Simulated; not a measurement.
# As2Ag6Se6, PBE: a self-consistent calculation at fixed positions

Program: an electronic-structure code (development build), plane waves with its own PAW datasets. The cell is a slab in vacuum. It was generated, and needn't be a real material.

## Input

Lengths are in Å, energies in eV and positions fractional. Keys for the starting density, mixing and convergence are left out.

```yaml
crystal:
  lattice:
    - [7.199182, 0.0, 0.0]
    - [-1.793285, -6.98499, 0.0]
    - [0.0, 0.0, 22.30245702]
  atoms:
    - { symbol: As, position: [0.865107, 0.872586, 0.45209567] }
    - { symbol: As, position: [0.234895, 0.201734, 0.60313678] }
    - { symbol: Ag, position: [0.633902, 0.997221, 0.59710241] }
    - { symbol: Ag, position: [0.171646, 0.397432, 0.43605566] }
    - { symbol: Ag, position: [0.290844, 0.774309, 0.54172505] }
    - { symbol: Ag, position: [0.73482, 0.534867, 0.57656007] }
    - { symbol: Ag, position: [0.354511, 0.927953, 0.38590519] }
    - { symbol: Ag, position: [0.669488, 0.30524, 0.45285625] }
    - { symbol: Se, position: [0.943301, 0.921137, 0.61887607] }
    - { symbol: Se, position: [0.041594, 0.407732, 0.52377605] }
    - { symbol: Se, position: [0.422765, 0.056889, 0.53972392] }
    - { symbol: Se, position: [0.058587, 0.766329, 0.38112393] }
    - { symbol: Se, position: [0.768923, 0.085544, 0.38596047] }
    - { symbol: Se, position: [0.629542, 0.649679, 0.49521246] }
kpoints:
  mp_grid: { grid: [3, 3, 1], shift: [0.5, 0.0, 0.0] }
magnetization:
  spin_polarized: false
scf:
  occupations: { method: gaussian, width: 0.0632 }
  lower_state_search: "off"
hamiltonian:
  pseudopotentials: { kind: paw }
  xc: pbe
efield:
  axis: 3
  dipole_correction: true
  amplitude: 0.165
basis:
  ecutwfc: 420
```

## Result

- Free energy: -88062.9025 eV per cell, -6290.2073 eV per atom (its zero depends on the PAW datasets)
- Energy extrapolated to zero smearing: -88062.9025 eV per cell
- Valence electrons: 240
- k-points at the start of the run: 5
- Spin: not polarised

Electrons near each atom are the smooth valence density's integral over a sphere (radii in Å: As 1.40, Ag 1.40, Se 1.40). The spheres may overlap, only waves up to 11 Å⁻¹ are summed, and the values aren't ionic charges.

| Atom | Electrons |
|---|---|
| As 1 | 14.21 |
| As 2 | 13.77 |
| Ag 3 | 18.38 |
| Ag 4 | 18.10 |
| Ag 5 | 18.42 |
| Ag 6 | 18.11 |
| Ag 7 | 18.15 |
| Ag 8 | 18.02 |
| Se 9 | 14.96 |
| Se 10 | 15.16 |
| Se 11 | 16.11 |
| Se 12 | 15.29 |
| Se 13 | 15.05 |
| Se 14 | 15.38 |

Long-wave Fourier components of the smooth valence density, as the integral over the cell of the density times exp(-iG·r), in electrons:

| h k l | d, Å | Re | Im |
|---|---|---|---|
| 0 0 1 | 22.302 | -208 | -0.99 |
| 0 0 2 | 11.151 | 127 | -1.17 |
| 0 0 3 | 7.434 | -34.0 | 6.88 |
| 0 1 0 | 6.985 | 32.6 | 11.8 |
| 1 0 0 | 6.973 | 2.54 | 10.8 |
| 0 1 1 | 6.666 | -16.5 | -8.09 |
| 0 1 -1 | 6.666 | -23.7 | -9.46 |
| 1 0 1 | 6.655 | -4.23 | -15.9 |
| 1 0 -1 | 6.655 | 6.22 | -3.81 |
| 0 1 2 | 5.920 | -12.8 | -0.45 |
| 0 1 -2 | 5.920 | -7.57 | 4.50 |
| 1 0 2 | 5.912 | -3.11 | 19.1 |
| 1 0 -2 | 5.912 | -14.9 | -4.33 |
| 1 -1 0 | 5.693 | -20.2 | -8.05 |

This state isn't known to be the ground state.
